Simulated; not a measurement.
# InNd3, r2SCAN +U: a self-consistent calculation at fixed positions

Program: an electronic-structure code (development build), plane waves with its own PAW datasets. The cell is strained, with displaced atoms. It was generated, and needn't be a real material.

## Input

Lengths are in Å, energies in eV and positions fractional. Keys for the starting density, mixing and convergence are left out.

```yaml
crystal:
  lattice:
    - [5.074675, 0.007201, 0.021009]
    - [0.007201, 4.952276, 0.038896]
    - [0.021009, 0.038896, 5.001852]
  atoms:
    - { symbol: In, position: [0.020689, 0.998055, 0.987194] }
    - { symbol: Nd, position: [0.999077, 0.521095, 0.506146] }
    - { symbol: Nd, position: [0.519823, 0.003728, 0.510773] }
    - { symbol: Nd, position: [0.506335, 0.477151, 0.016219] }
kpoints:
  mp_grid: { grid: [4, 4, 4], shift: [0.0, 0.0, 0.0] }
magnetization:
  spin_polarized: false
scf:
  occupations: { method: fermi_dirac }
hamiltonian:
  pseudopotentials: { kind: paw }
  xc: r2scan
  hubbard:
    projectors: all-electron-ortho-atomic
    sites: [{ species: Nd, l: f, u_eff: 2.51 }]
basis:
  ecutwfc: 500
```

## Result

- Free energy: -27637.2159 eV per cell, -6909.3040 eV per atom (its zero depends on the PAW datasets)
- Energy extrapolated to zero smearing: -27637.0750 eV per cell
- Valence electrons: 55
- k-points at the start of the run: 36
- Spin: not polarised

Electrons near each atom are the smooth valence density's integral over a sphere (radii in Å: In 1.40, Nd 1.40). The spheres may overlap, only waves up to 11 Å⁻¹ are summed, and the values aren't ionic charges.

| Atom | Electrons |
|---|---|
| In 1 | 11.50 |
| Nd 2 | 11.58 |
| Nd 3 | 11.59 |
| Nd 4 | 11.58 |

Eigenvalues of the Hubbard occupation matrices (for one spin):

- Nd 2 4f: 0.00 0.00 0.00 0.01 0.01 0.71 0.96
- Nd 3 4f: 0.00 0.00 0.00 0.01 0.01 0.72 0.96
- Nd 4 4f: 0.00 0.00 0.00 0.01 0.01 0.72 0.96

Long-wave Fourier components of the smooth valence density, as its integral over the cell times exp(-iG·r), in electrons:

| h k l | d, Å | Re | Im |
|---|---|---|---|
| 1 0 0 | 5.074 | 0.23 | 0.39 |
| 0 0 1 | 5.001 | 0.20 | 0.90 |
| 0 1 0 | 4.952 | 0.46 | -0.22 |
| 1 0 1 | 3.577 | 0.81 | -0.57 |
| 1 1 0 | 3.549 | 0.94 | 1.93 |
| 1 0 -1 | 3.547 | 0.71 | -3.11 |
| 0 1 1 | 3.547 | 0.78 | -0.14 |
| 1 -1 0 | 3.539 | 0.79 | -2.94 |
| 0 1 -1 | 3.492 | 1.10 | -3.52 |
| 1 1 1 | 2.918 | 26.1 | -2.66 |
| 1 -1 -1 | 2.896 | 25.6 | -1.22 |
| 1 -1 1 | 2.882 | 25.4 | -2.61 |
| 1 1 -1 | 2.871 | 25.4 | -1.19 |
| 2 0 0 | 2.537 | 21.5 | -3.28 |

This state isn't known to be the ground state.
